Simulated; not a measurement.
# RhMn3N, PBE: a self-consistent calculation at fixed positions

Program: an electronic-structure code (development build), plane waves with its own PAW datasets. The cell is strained, with displaced atoms. It was generated, and needn't be a real material.

## Input

Lengths are in Å, energies in eV and positions fractional. Keys for the starting density, mixing and convergence are left out.

```yaml
crystal:
  lattice:
    - [4.060714, 0.074682, 0.108021]
    - [0.074682, 3.898439, -0.068726]
    - [0.108021, -0.068726, 4.056047]
  atoms:
    - { symbol: Rh, position: [0.037955, 0.966736, 0.968526] }
    - { symbol: Mn, position: [0.993428, 0.465878, 0.51614] }
    - { symbol: Mn, position: [0.456257, 0.956725, 0.532762] }
    - { symbol: Mn, position: [0.487584, 0.54566, 0.039127] }
    - { symbol: "N", position: [0.554587, 0.453985, 0.486492] }
kpoints:
  mp_grid: { grid: [5, 5, 5], shift: [0.0, 0.0, 0.5] }
magnetization:
  spin_polarized: false
scf:
  occupations: { method: fermi_dirac }
  lower_state_search: "off"
hamiltonian:
  pseudopotentials: { kind: paw }
  xc: pbe
basis:
  ecutwfc: 420
```

## Result

- Free energy: -18482.1886 eV per cell, -3696.4377 eV per atom (its zero depends on the PAW datasets)
- Energy extrapolated to zero smearing: -18482.0418 eV per cell
- Valence electrons: 67
- k-points at the start of the run: 63
- Spin: not polarised

Electrons near each atom are the smooth valence density's integral over a sphere (radii in Å: Rh 1.40, Mn 1.40, N 1.02). The spheres may overlap, only waves up to 11 Å⁻¹ are summed, and the values aren't ionic charges.

| Atom | Electrons |
|---|---|
| Rh 1 | 16.19 |
| Mn 2 | 14.88 |
| Mn 3 | 14.90 |
| Mn 4 | 14.79 |
| N 5 | 5.06 |

Long-wave Fourier components of the smooth valence density, as its integral over the cell times exp(-iG·r), in electrons:

| h k l | d, Å | Re | Im |
|---|---|---|---|
| 1 0 0 | 4.054 | -2.61 | -5.50 |
| 0 0 1 | 4.050 | -3.27 | 2.97 |
| 0 1 0 | 3.894 | -2.76 | 5.61 |
| 1 0 1 | 2.946 | 3.49 | 1.79 |
| 1 1 0 | 2.865 | 4.90 | -10.4 |
| 0 1 -1 | 2.859 | 3.90 | -0.35 |
| 1 0 -1 | 2.791 | 1.49 | -5.62 |
| 0 1 1 | 2.758 | 3.42 | 10.6 |
| 1 -1 0 | 2.756 | 1.02 | -0.99 |
| 1 1 1 | 2.352 | 30.1 | 1.74 |
| 1 -1 1 | 2.347 | 31.2 | -3.72 |
| 1 1 -1 | 2.326 | 28.3 | 7.76 |
| 1 -1 -1 | 2.215 | 27.3 | 2.86 |
| 2 0 0 | 2.027 | 29.1 | 1.28 |

This state isn't known to be the ground state.
